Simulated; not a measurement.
# NiAgO2, r2SCAN +U: a self-consistent calculation at fixed positions

Program: an electronic-structure code (development build), plane waves with its own PAW datasets. The cell is strained, with displaced atoms. It was generated, and needn't be a real material.

## Input

Lengths are in Å, energies in eV and positions fractional. Keys for the starting density, mixing and convergence are left out.

```yaml
crystal:
  lattice:
    - [2.983662, -0.001736, -0.005536]
    - [-1.493334, 2.575647, 0.006751]
    - [-0.010531, -1.706934, 6.189185]
  atoms:
    - { symbol: Ni, position: [0.512448, 0.943492, 0.515479] }
    - { symbol: Ag, position: [0.964341, 0.956637, 0.983046] }
    - { symbol: O, position: [0.109846, 0.228227, 0.347681] }
    - { symbol: O, position: [0.875846, 0.783599, 0.639196] }
kpoints:
  mp_grid: { grid: [7, 7, 3], shift: [0.0, 0.5, 0.0] }
magnetization:
  spin_polarized: true
scf:
  occupations: { method: methfessel_paxton, width: 0.0169 }
hamiltonian:
  pseudopotentials: { kind: paw }
  xc: r2scan
  hubbard: { projectors: atomic, sites: [{ species: Ni, l: d, u_eff: 6.09 }] }
basis:
  ecutwfc: 500
```

## Result

- Free energy: -14581.1206 eV per cell, -3645.2802 eV per atom (its zero depends on the PAW datasets)
- Energy extrapolated to zero smearing: -14581.1206 eV per cell
- Valence electrons: 49
- k-points at the start of the run: 74
- Spin: collinear
- Total spin moment of the cell: about 1.0 μB

Electrons near each atom are the smooth valence density's integral over a sphere (radii in Å: Ni 1.38, Ag 1.40, O 0.95). The spheres may overlap, only waves up to 11 Å⁻¹ are summed, and the values aren't ionic charges. The spin moments are the program's own, from other spheres that don't overlap.

| Atom | Electrons | Spin moment, μB |
|---|---|---|
| Ni 1 | 18.83 | 1.25 |
| Ag 2 | 18.02 | -0.04 |
| O 3 | 5.62 | -0.26 |
| O 4 | 5.84 | -0.11 |

Eigenvalues of the Hubbard occupation matrices (spin up; spin down):

- Ni 1 3d: 0.89 0.96 0.99 0.99 1.00; 0.25 0.32 0.99 1.00 1.00

Long-wave Fourier components of the smooth valence density, as its integral over the cell times exp(-iG·r), in electrons:

| h k l | d, Å | Re | Im |
|---|---|---|---|
| 0 0 1 | 6.192 | -6.41 | 3.11 |
| 0 0 2 | 3.096 | 23.6 | -0.08 |
| 1 -1 0 | 2.560 | 6.05 | 5.14 |
| 1 0 0 | 2.555 | 4.31 | 3.71 |
| 0 1 -1 | 2.549 | 5.10 | -4.01 |
| 1 0 -1 | 2.487 | 23.5 | 1.46 |
| 1 -1 1 | 2.485 | 21.3 | -5.44 |
| 0 1 0 | 2.483 | 23.1 | 7.07 |
| 1 -1 -1 | 2.262 | 13.7 | -5.61 |
| 1 0 1 | 2.254 | 13.6 | 0.58 |
| 0 1 -2 | 2.249 | 12.5 | 7.37 |
| 1 0 -2 | 2.121 | -7.21 | -0.96 |
| 0 1 1 | 2.119 | -7.87 | 0.55 |
| 1 -1 2 | 2.116 | -5.00 | 7.03 |

This state isn't known to be the ground state.
